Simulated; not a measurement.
# Zn2Br8O2, PBE: a self-consistent calculation at fixed positions

Program: an electronic-structure code (development build), plane waves with its own PAW datasets. The cell is a known structure type with other elements put in, at an estimated volume. It was generated, and needn't be a real material.

## Input

Lengths are in Å, energies in eV and positions fractional. Keys for the starting density, mixing and convergence are left out.

```yaml
crystal:
  lattice:
    - [6.53375, 0.0, 0.0]
    - [-0.371865, 7.549317, 0.0]
    - [-2.181217, -1.847897, 6.881767]
  atoms:
    - { symbol: Zn, position: [0.08, 0.267, 0.202] }
    - { symbol: Zn, position: [0.92, 0.733, 0.798] }
    - { symbol: Br, position: [0.835, 0.108, 0.328] }
    - { symbol: Br, position: [0.165, 0.892, 0.672] }
    - { symbol: Br, position: [0.814, 0.137, 0.88] }
    - { symbol: Br, position: [0.186, 0.863, 0.12] }
    - { symbol: Br, position: [0.364, 0.277, 0.515] }
    - { symbol: Br, position: [0.636, 0.723, 0.485] }
    - { symbol: Br, position: [0.345, 0.313, 0.065] }
    - { symbol: Br, position: [0.655, 0.687, 0.935] }
    - { symbol: O, position: [0.999, 0.488, 0.262] }
    - { symbol: O, position: [0.001, 0.512, 0.738] }
kpoints:
  mp_grid: { grid: [3, 3, 3], shift: [0.0, 0.5, 0.5] }
magnetization:
  spin_polarized: false
scf:
  occupations: { method: fermi_dirac }
  lower_state_search: "off"
hamiltonian:
  pseudopotentials: { kind: paw }
  xc: pbe
basis:
  ecutwfc: 420
```

## Result

- Free energy: -30028.8073 eV per cell, -2502.4006 eV per atom (its zero depends on the PAW datasets)
- Energy extrapolated to zero smearing: -30028.2960 eV per cell
- Valence electrons: 92
- k-points at the start of the run: 14
- Spin: not polarised

Electrons near each atom are the smooth valence density's integral over a sphere (radii in Å: Zn 1.40, Br 1.40, O 0.95). The spheres may overlap, only waves up to 11 Å⁻¹ are summed, and the values aren't ionic charges.

| Atom | Electrons |
|---|---|
| Zn 1 | 11.96 |
| Zn 2 | 11.96 |
| Br 3 | 5.84 |
| Br 4 | 5.84 |
| Br 5 | 5.90 |
| Br 6 | 5.90 |
| Br 7 | 5.85 |
| Br 8 | 5.85 |
| Br 9 | 5.91 |
| Br 10 | 5.91 |
| O 11 | 5.35 |
| O 12 | 5.35 |

Long-wave Fourier components of the smooth valence density, as its integral over the cell times exp(-iG·r), in electrons:

| h k l | d, Å | Re | Im |
|---|---|---|---|
| 0 1 0 | 7.291 | -3.41 | 0.00 |
| 0 0 1 | 6.882 | 7.73 | 0.00 |
| 1 0 0 | 6.197 | 26.5 | 0.00 |
| 0 1 -1 | 5.813 | 23.6 | 0.00 |
| 1 0 -1 | 5.550 | 17.5 | 0.00 |
| 1 -1 0 | 5.047 | 9.63 | 0.00 |
| 1 1 -1 | 4.636 | 14.0 | 0.00 |
| 0 1 1 | 4.460 | -22.7 | 0.00 |
| 1 1 0 | 4.453 | -15.2 | 0.00 |
| 1 -1 -1 | 4.225 | -18.4 | 0.00 |
| 1 0 1 | 4.021 | -4.00 | 0.00 |
| 1 -1 1 | 3.931 | 20.2 | 0.00 |
| 0 2 0 | 3.646 | -20.1 | 0.00 |
| 0 2 -1 | 3.635 | -10.9 | 0.00 |

This state isn't known to be the ground state.
